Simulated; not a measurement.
# IrMn3N, PBEsol: a self-consistent calculation at fixed positions

Program: an electronic-structure code (development build), plane waves with its own PAW datasets. The cell is a known structure type with other elements put in, then strained and with its atoms displaced. It was generated, and needn't be a real material.

## Input

Lengths are in Å, energies in eV and positions fractional. Keys for the starting density, mixing and convergence are left out.

```yaml
crystal:
  lattice:
    - [4.044048, 0.064575, 0.078452]
    - [0.064575, 3.988653, -0.004284]
    - [0.078452, -0.004284, 3.797076]
  atoms:
    - { symbol: Ir, position: [0.987915, 0.998431, 0.005259], spin: 1, spin_axis: [1.0, 0.0, 0.0] }
    - { symbol: Mn, position: [0.991591, 0.486388, 0.516318], spin: 4.5, spin_axis: [-0.5, 0.86602, 0.0] }
    - { symbol: Mn, position: [0.489693, 0.003811, 0.507198], spin: 4.5, spin_axis: [-0.49999, -0.86603, 0.0] }
    - { symbol: Mn, position: [0.487702, 0.504691, 0.992067], spin: 4.5, spin_axis: [1.0, 1.0e-05, 0.0] }
    - { symbol: "N", position: [0.491394, 0.487021, 0.506551] }
kpoints:
  mp_grid: { grid: [5, 5, 5], shift: [0.5, 0.5, 0.0] }
magnetization:
  noncollinear: true
  spin_orbit: false
scf:
  occupations: { method: fermi_dirac, width: 0.0302 }
hamiltonian:
  pseudopotentials: { kind: paw }
  xc: pbesol
basis:
  ecutwfc: 420
```

## Result

- Free energy: -23784.7879 eV per cell, -4756.9576 eV per atom (its zero depends on the PAW datasets)
- Energy extrapolated to zero smearing: -23784.7834 eV per cell
- Valence electrons: 67
- k-points at the start of the run: 63
- Spin: spinor wavefunctions
- Total spin moment of the cell: about (-0.8, 0.1, 0.0) μB

Electrons near each atom are the smooth valence density's integral over a sphere (radii in Å: Ir 1.40, Mn 1.40, N 1.02). The spheres may overlap, only waves up to 11 Å⁻¹ are summed, and the values aren't ionic charges. The spin moments are the program's own, under a smooth weight round each atom that overlaps its neighbours', so an atom can show some of a neighbour's spin and they needn't add up to the total.

| Atom | Electrons | Spin moment (x, y, z), μB |
|---|---|---|
| Ir 1 | 15.88 | -0.07, 0.01, 0.00 |
| Mn 2 | 14.75 | -1.52, 2.29, 0.00 |
| Mn 3 | 14.82 | -1.51, -2.21, 0.00 |
| Mn 4 | 15.09 | 2.39, 0.03, 0.00 |
| N 5 | 5.16 | 0.05, -0.01, 0.00 |

Long-wave Fourier components of the smooth valence density, as its integral over the cell times exp(-iG·r), in electrons:

| h k l | d, Å | Re | Im |
|---|---|---|---|
| 1 0 0 | 4.040 | -3.44 | -0.34 |
| 0 1 0 | 3.987 | -3.40 | -1.16 |
| 0 0 1 | 3.795 | -3.43 | 2.09 |
| 1 1 0 | 2.885 | 2.68 | -0.07 |
| 1 0 1 | 2.823 | 2.58 | -0.14 |
| 1 -1 0 | 2.793 | 2.41 | 1.02 |
| 0 1 -1 | 2.753 | 2.17 | 3.19 |
| 0 1 1 | 2.744 | 2.34 | 0.23 |
| 1 0 -1 | 2.712 | 2.24 | 0.56 |
| 1 1 1 | 2.326 | 30.3 | 1.24 |
| 1 -1 1 | 2.282 | 29.6 | 0.97 |
| 1 1 -1 | 2.268 | 29.3 | 3.07 |
| 1 -1 -1 | 2.218 | 28.8 | 2.77 |
| 2 0 0 | 2.020 | 30.2 | 4.03 |

This state isn't known to be the ground state.
